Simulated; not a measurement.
# Sb2Be2Na2, a composed functional: a self-consistent calculation at fixed positions

Program: an electronic-structure code (development build), plane waves with its own PAW datasets. The cell matches entry 7221254 of the Crystallography Open Database, at 1.040 times its volume per atom.

## Input

Lengths are in Å, energies in eV and positions fractional. Keys for the starting density, mixing and convergence are left out.

```yaml
crystal:
  lattice:
    - [4.197958, 0.0, 0.0]
    - [-2.098979, 3.635539, 0.0]
    - [0.0, 0.0, 9.441354]
  atoms:
    - { symbol: Sb, position: [0.3333, 0.6667, 0.25] }
    - { symbol: Sb, position: [0.6666, 0.3333, 0.75] }
    - { symbol: Be, position: [0.3333, 0.6667, 0.75] }
    - { symbol: Be, position: [0.6666, 0.3333, 0.25] }
    - { symbol: Na, position: [0.0, 0.0, 0.0] }
    - { symbol: Na, position: [0.0, 0.0, 0.5] }
kpoints:
  mp_grid: { grid: [5, 5, 2], shift: [0.0, 0.0, 0.0] }
magnetization:
  spin_polarized: false
scf:
  occupations: { method: fermi_dirac }
  lower_state_search: "off"
hamiltonian:
  pseudopotentials: { kind: paw }
  xc: { exchange: { slater: 0.49, pbe: 0.51 }, correlation: pbesol }
basis:
  ecutwfc: 420
```

## Result

- Free energy: -15911.2850 eV per cell, -2651.8808 eV per atom (its zero depends on the PAW datasets)
- Energy extrapolated to zero smearing: -15911.2843 eV per cell
- Valence electrons: 52
- k-points at the start of the run: 18
- Spin: not polarised

Electrons near each atom are the smooth valence density's integral over a sphere (radii in Å: Sb 1.40, Be 1.31, Na 1.40). The spheres may overlap, only waves up to 11 Å⁻¹ are summed, and the values aren't ionic charges.

| Atom | Electrons |
|---|---|
| Sb 1 | 13.29 |
| Sb 2 | 13.29 |
| Be 3 | 1.77 |
| Be 4 | 1.77 |
| Na 5 | 8.21 |
| Na 6 | 8.21 |

Long-wave Fourier components of the smooth valence density, as its integral over the cell times exp(-iG·r), in electrons:

| h k l | d, Å | Re | Im |
|---|---|---|---|
| 0 0 2 | 4.721 | -10.8 | 0.00 |
| 0 1 0 | 3.635 | 3.11 | 0.00 |
| 1 0 0 | 3.635 | 3.11 | 0.00 |
| 1 -1 0 | 3.635 | 3.11 | 0.00 |
| 0 1 1 | 3.393 | 15.8 | 0.00 |
| 0 1 -1 | 3.393 | -15.8 | 0.00 |
| 1 0 1 | 3.393 | -15.8 | 0.00 |
| 1 0 -1 | 3.393 | 15.8 | 0.00 |
| 1 -1 1 | 3.393 | 15.8 | 0.00 |
| 1 -1 -1 | 3.393 | -15.8 | 0.00 |
| 0 1 2 | 2.880 | 22.1 | 0.00 |
| 0 1 -2 | 2.880 | 22.1 | 0.00 |
| 1 0 2 | 2.880 | 22.1 | 0.00 |
| 1 0 -2 | 2.880 | 22.1 | 0.00 |

This state isn't known to be the ground state.
